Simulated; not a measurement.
# BSi2Co6, a composed functional: a self-consistent calculation at fixed positions

Program: an electronic-structure code (development build), plane waves with its own PAW datasets. The cell is a known structure type with other elements put in, then strained and with its atoms displaced. It was generated, and needn't be a real material.

## Input

Lengths are in Å, energies in eV and positions fractional. Keys for the starting density, mixing and convergence are left out.

```yaml
crystal:
  lattice:
    - [6.072457, -0.013323, 0.061549]
    - [-3.047767, 5.295358, 0.013583]
    - [0.029187, 0.024288, 2.922145]
  atoms:
    - { symbol: B, position: [0.004211, 0.999002, 0.503107] }
    - { symbol: Si, position: [0.328626, 0.663352, 0.007078] }
    - { symbol: Si, position: [0.664947, 0.332221, 0.983177] }
    - { symbol: Co, position: [0.606275, 0.996183, 0.499564] }
    - { symbol: Co, position: [0.392595, 0.389236, 0.501668] }
    - { symbol: Co, position: [0.998838, 0.606075, 0.497167] }
    - { symbol: Co, position: [0.247141, 0.998104, 0.002124] }
    - { symbol: Co, position: [0.758933, 0.756615, 0.987714] }
    - { symbol: Co, position: [0.994497, 0.248586, 0.000516] }
kpoints:
  mp_grid: { grid: [4, 4, 6], shift: [0.5, 0.5, 0.5] }
magnetization:
  spin_polarized: false
scf:
  occupations: { method: cold, width: 0.0613 }
  lower_state_search: "off"
hamiltonian:
  pseudopotentials: { kind: paw }
  xc: { exchange: { rpbe: 0.72, slater: 0.28 }, correlation: pbe }
basis:
  ecutwfc: 420
```

## Result

- Free energy: -32032.1121 eV per cell, -3559.1236 eV per atom (its zero depends on the PAW datasets)
- Energy extrapolated to zero smearing: -32032.1117 eV per cell
- Valence electrons: 113
- k-points at the start of the run: 48
- Spin: not polarised

Electrons near each atom are the smooth valence density's integral over a sphere (radii in Å: B 1.15, Si 1.40, Co 1.39). The spheres may overlap, only waves up to 11 Å⁻¹ are summed, and the values aren't ionic charges.

| Atom | Electrons |
|---|---|
| B 1 | 3.05 |
| Si 2 | 4.06 |
| Si 3 | 4.10 |
| Co 4 | 17.12 |
| Co 5 | 17.13 |
| Co 6 | 17.19 |
| Co 7 | 17.33 |
| Co 8 | 17.29 |
| Co 9 | 17.27 |

Long-wave Fourier components of the smooth valence density, as its integral over the cell times exp(-iG·r), in electrons:

| h k l | d, Å | Re | Im |
|---|---|---|---|
| 0 1 0 | 5.288 | 7.22 | 0.16 |
| 1 -1 0 | 5.276 | 6.19 | -0.43 |
| 1 0 0 | 5.255 | 7.46 | 0.42 |
| 1 -2 0 | 3.055 | -25.1 | 3.35 |
| 1 1 0 | 3.043 | -25.8 | 3.75 |
| 2 -1 0 | 3.036 | -26.3 | -3.10 |
| 0 0 1 | 2.921 | 0.61 | 0.73 |
| 0 2 0 | 2.644 | 5.27 | 1.77 |
| 2 -2 0 | 2.638 | 5.17 | -1.77 |
| 2 0 0 | 2.627 | 5.70 | 1.83 |
| 1 0 1 | 2.582 | 16.3 | 0.07 |
| 0 1 1 | 2.575 | 16.2 | -0.02 |
| 1 -1 1 | 2.566 | 15.9 | 1.15 |
| 1 -1 -1 | 2.546 | 16.1 | -1.25 |

This state isn't known to be the ground state.
